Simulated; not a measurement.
# S14P4Hg4, a composed functional: a self-consistent calculation at fixed positions

Program: an electronic-structure code (development build), plane waves with its own PAW datasets. The cell is disordered. It was generated, and needn't be a real material.

## Input

Lengths are in Å, energies in eV and positions fractional. Keys for the starting density, mixing and convergence are left out.

```yaml
crystal:
  lattice:
    - [9.32525, -0.405826, -0.128769]
    - [0.517399, 7.812705, 0.233371]
    - [-0.353914, -1.673437, 7.157018]
  atoms:
    - { symbol: S, position: [0.528223, 0.854733, 0.237826] }
    - { symbol: S, position: [0.673119, 0.335263, 0.198342] }
    - { symbol: S, position: [0.086636, 0.104538, 0.52275] }
    - { symbol: S, position: [0.211609, 0.472824, 0.140248] }
    - { symbol: S, position: [0.970331, 0.285378, 0.256046] }
    - { symbol: S, position: [0.203101, 0.72079, 0.610869] }
    - { symbol: S, position: [0.996133, 0.260115, 0.872467] }
    - { symbol: S, position: [0.050508, 0.601563, 0.8622] }
    - { symbol: P, position: [0.434808, 0.276371, 0.948235] }
    - { symbol: P, position: [0.882057, 0.894901, 0.645442] }
    - { symbol: P, position: [0.30919, 0.947158, 0.928052] }
    - { symbol: P, position: [0.41033, 0.965871, 0.583013] }
    - { symbol: Hg, position: [0.497973, 0.624471, 0.863062] }
    - { symbol: Hg, position: [0.333627, 0.175904, 0.297569] }
    - { symbol: Hg, position: [0.462058, 0.560325, 0.42267] }
    - { symbol: Hg, position: [0.659901, 0.990982, 0.932133] }
    - { symbol: S, position: [0.768578, 0.062747, 0.364554] }
    - { symbol: S, position: [0.015973, 0.95743, 0.007135] }
    - { symbol: S, position: [0.846886, 0.584304, 0.117943] }
    - { symbol: S, position: [0.263313, 0.385383, 0.669285] }
    - { symbol: S, position: [0.075091, 0.782556, 0.290159] }
    - { symbol: S, position: [0.576639, 0.269302, 0.611959] }
kpoints:
  mp_grid: { grid: [2, 3, 3], shift: [0.5, 0.0, 0.0] }
magnetization:
  spin_polarized: false
scf:
  occupations: { method: fermi_dirac, width: 0.0959 }
  lower_state_search: "off"
hamiltonian:
  pseudopotentials: { kind: paw }
  xc: { exchange: b88, correlation: pbe }
basis:
  ecutwfc: 420
```

## Result

- Free energy: -71113.8599 eV per cell, -3232.4482 eV per atom (its zero depends on the PAW datasets)
- Energy extrapolated to zero smearing: -71113.5994 eV per cell
- Valence electrons: 184
- k-points at the start of the run: 9
- Spin: not polarised

Electrons near each atom are the smooth valence density's integral over a sphere (radii in Å: S 1.32, P 1.39, Hg 1.40). The spheres may overlap, only waves up to 11 Å⁻¹ are summed, and the values aren't ionic charges.

| Atom | Electrons |
|---|---|
| S 1 | 4.96 |
| S 2 | 4.95 |
| S 3 | 4.88 |
| S 4 | 4.91 |
| S 5 | 4.83 |
| S 6 | 4.96 |
| S 7 | 4.86 |
| S 8 | 4.87 |
| P 9 | 3.90 |
| P 10 | 3.76 |
| P 11 | 3.89 |
| P 12 | 3.87 |
| Hg 13 | 18.44 |
| Hg 14 | 18.44 |
| Hg 15 | 18.40 |
| Hg 16 | 18.42 |
| S 17 | 4.86 |
| S 18 | 4.91 |
| S 19 | 4.85 |
| S 20 | 4.96 |
| S 21 | 4.88 |
| S 22 | 4.92 |

Long-wave Fourier components of the smooth valence density, as the integral over the cell of the density times exp(-iG·r), in electrons:

| h k l | d, Å | Re | Im |
|---|---|---|---|
| 1 0 0 | 9.322 | -38.5 | -14.5 |
| 0 1 0 | 7.673 | 1.83 | -3.00 |
| 0 0 1 | 7.200 | 9.34 | -8.39 |
| 1 1 0 | 5.960 | 6.89 | 9.08 |
| 1 -1 0 | 5.889 | 18.6 | 21.2 |
| 0 1 -1 | 5.869 | 27.8 | 8.89 |
| 1 0 -1 | 5.836 | 11.6 | 22.8 |
| 1 0 1 | 5.570 | -4.40 | 18.7 |
| 1 1 -1 | 5.079 | -14.4 | -8.84 |
| 1 -1 1 | 4.862 | -33.4 | 6.82 |
| 0 1 1 | 4.793 | -9.13 | 6.63 |
| 2 0 0 | 4.661 | 24.0 | 1.92 |
| 1 -1 -1 | 4.306 | 5.08 | 15.5 |
| 1 1 1 | 4.221 | -18.5 | 12.7 |

This state isn't known to be the ground state.
